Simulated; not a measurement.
# Pb2CoTeO6, r2SCAN +U: a self-consistent calculation at fixed positions

Program: an electronic-structure code (development build), plane waves with its own PAW datasets. The cell is a slab in vacuum. It was generated, and needn't be a real material.

## Input

Lengths are in Å, energies in eV and positions fractional. Keys for the starting density, mixing and convergence are left out.

```yaml
crystal:
  lattice:
    - [5.705861, 0.0, 0.0]
    - [-3.011681, 5.125002, 0.0]
    - [0.0, 0.0, 20.40443755]
  atoms:
    - { symbol: Pb, position: [0.889444, 0.084235, 0.4662498] }
    - { symbol: Pb, position: [0.530311, 0.421024, 0.58042481] }
    - { symbol: Co, position: [0.16641, 0.749021, 0.5332612] }
    - { symbol: Te, position: [0.494504, 0.445954, 0.41657605] }
    - { symbol: O, position: [0.550327, 0.889103, 0.58342395] }
    - { symbol: O, position: [0.370747, 0.127237, 0.4603919] }
    - { symbol: O, position: [0.857517, 0.599972, 0.46025219] }
    - { symbol: O, position: [0.079962, 0.473072, 0.57718896] }
    - { symbol: O, position: [0.006504, 0.934936, 0.58113288] }
    - { symbol: O, position: [0.354263, 0.581514, 0.4689824] }
kpoints:
  mp_grid: { grid: [4, 4, 1], shift: [0.0, 0.0, 0.0] }
magnetization:
  spin_polarized: true
scf:
  occupations: { method: gaussian, width: 0.0595 }
hamiltonian:
  pseudopotentials: { kind: paw }
  xc: r2scan
  hubbard:
    projectors: all-electron-ortho-atomic
    sites:
      - { species: Co, l: d, u_eff: 1.97 }
      - { species: O, l: p, u_eff: 4.83 }
efield:
  axis: 3
  dipole_correction: true
basis:
  ecutwfc: 500
```

## Result

- Free energy: -39357.6971 eV per cell, -3935.7697 eV per atom (its zero depends on the PAW datasets)
- Energy extrapolated to zero smearing: -39357.6971 eV per cell
- Valence electrons: 97
- k-points at the start of the run: 10
- Spin: collinear
- Total spin moment of the cell: about 5.0 μB

Electrons near each atom are the smooth valence density's integral over a sphere (radii in Å: Pb 1.40, Co 1.39, Te 1.40, O 0.95). The spheres may overlap, only waves up to 11 Å⁻¹ are summed, and the values aren't ionic charges. The spin moments are the program's own, from other spheres that don't overlap.

| Atom | Electrons | Spin moment, μB |
|---|---|---|
| Pb 1 | 11.73 | -0.09 |
| Pb 2 | 11.59 | -0.01 |
| Co 3 | 16.89 | 2.55 |
| Te 4 | 14.87 | 0.00 |
| O 5 | 5.40 | 0.90 |
| O 6 | 5.77 | -0.02 |
| O 7 | 5.71 | -0.04 |
| O 8 | 5.59 | 0.71 |
| O 9 | 5.45 | 0.79 |
| O 10 | 5.89 | 0.00 |

Long-wave Fourier components of the smooth valence density, as its integral over the cell times exp(-iG·r), in electrons:

| h k l | d, Å | Re | Im |
|---|---|---|---|
| 0 0 1 | 20.404 | -88.7 | 4.03 |
| 0 0 2 | 10.202 | 66.5 | -6.48 |
| 0 0 3 | 6.801 | -37.1 | 6.27 |
| 0 1 0 | 5.125 | -13.6 | 7.00 |
| 0 0 4 | 5.101 | 8.56 | -3.22 |
| 1 -1 0 | 5.051 | 9.33 | -7.58 |
| 0 1 1 | 4.971 | 5.52 | -4.62 |
| 0 1 -1 | 4.971 | 17.3 | -10.1 |
| 1 0 0 | 4.919 | -5.54 | -9.66 |
| 1 -1 1 | 4.903 | -6.60 | 0.15 |
| 1 -1 -1 | 4.903 | -7.36 | 13.5 |
| 1 0 1 | 4.782 | 5.92 | 13.7 |
| 1 0 -1 | 4.782 | 0.93 | 5.36 |
| 0 1 2 | 4.580 | 5.01 | 3.85 |

This state isn't known to be the ground state.
